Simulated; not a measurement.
# O8Ca2Ge2Li4, r2SCAN: a self-consistent calculation at fixed positions

Program: an electronic-structure code (development build), plane waves with its own PAW datasets. The cell is a slab in vacuum. It was generated, and needn't be a real material.

## Input

Lengths are in Å, energies in eV and positions fractional. Keys for the starting density, mixing and convergence are left out.

```yaml
crystal:
  lattice:
    - [4.857275, 0.0, 0.0]
    - [-2.158376, -4.378257, 0.0]
    - [0.0, 0.0, 20.201414]
  atoms:
    - { symbol: O, position: [0.079833, 0.357807, 0.152599] }
    - { symbol: O, position: [0.701008, 0.715079, 0.351827] }
    - { symbol: O, position: [0.470409, 0.124839, 0.087894] }
    - { symbol: O, position: [0.092464, 0.516707, 0.296964] }
    - { symbol: O, position: [0.791509, 0.78924, 0.074054] }
    - { symbol: O, position: [0.43624, 0.182213, 0.277904] }
    - { symbol: O, position: [0.982092, 0.336728, 0.016765] }
    - { symbol: O, position: [0.638902, 0.743165, 0.216128] }
    - { symbol: Ca, position: [0.148812, 0.848569, 0.186649] }
    - { symbol: Ca, position: [0.768195, 0.226936, 0.381853] }
    - { symbol: Ge, position: [0.846461, 0.158723, 0.089281] }
    - { symbol: Ge, position: [0.451868, 0.542505, 0.285274] }
    - { symbol: Li, position: [0.513969, 0.504815, 0.132675] }
    - { symbol: Li, position: [0.127007, 0.879103, 0.334409] }
    - { symbol: Li, position: [0.164388, 0.8323, 0.039492] }
    - { symbol: Li, position: [0.804037, 0.217697, 0.235793] }
kpoints:
  mp_grid: { grid: [4, 4, 1], shift: [0.5, 0.5, 0.0] }
magnetization:
  spin_polarized: false
scf:
  occupations: { method: fermi_dirac, width: 0.0209 }
  lower_state_search: "off"
hamiltonian:
  pseudopotentials: { kind: paw }
  xc: r2scan
basis:
  ecutwfc: 500
```

## Result

- Free energy: -17628.6480 eV per cell, -1101.7905 eV per atom (its zero depends on the PAW datasets)
- Energy extrapolated to zero smearing: -17628.6366 eV per cell
- Valence electrons: 108
- k-points at the start of the run: 8
- Spin: not polarised

Electrons near each atom are the smooth valence density's integral over a sphere (radii in Å: O 0.95, Ca 1.40, Ge 1.40, Li 1.40). The spheres may overlap, only waves up to 11 Å⁻¹ are summed, and the values aren't ionic charges.

| Atom | Electrons |
|---|---|
| O 1 | 5.84 |
| O 2 | 5.77 |
| O 3 | 5.75 |
| O 4 | 5.86 |
| O 5 | 5.77 |
| O 6 | 5.83 |
| O 7 | 5.64 |
| O 8 | 5.81 |
| Ca 9 | 8.49 |
| Ca 10 | 8.37 |
| Ge 11 | 15.61 |
| Ge 12 | 15.46 |
| Li 13 | 3.86 |
| Li 14 | 3.77 |
| Li 15 | 3.51 |
| Li 16 | 3.56 |

Long-wave Fourier components of the smooth valence density, as its integral over the cell times exp(-iG·r), in electrons:

| h k l | d, Å | Re | Im |
|---|---|---|---|
| 0 0 1 | 20.201 | 23.8 | -78.4 |
| 0 0 2 | 10.101 | -21.4 | -14.2 |
| 0 0 3 | 6.734 | 15.2 | -10.4 |
| 0 0 4 | 5.050 | -6.51 | -28.2 |
| 0 1 0 | 4.378 | -4.29 | -7.25 |
| 1 0 0 | 4.357 | 2.50 | 12.5 |
| 0 1 1 | 4.279 | 8.49 | -0.30 |
| 0 1 -1 | 4.279 | 8.68 | -14.0 |
| 1 0 1 | 4.259 | 16.6 | 7.25 |
| 1 0 -1 | 4.259 | 7.64 | -2.41 |
| 1 -1 0 | 4.135 | -1.50 | 14.0 |
| 1 -1 1 | 4.051 | 4.22 | 3.43 |
| 1 -1 -1 | 4.051 | -11.6 | 9.98 |
| 0 0 5 | 4.040 | -16.5 | -6.31 |

This state isn't known to be the ground state.
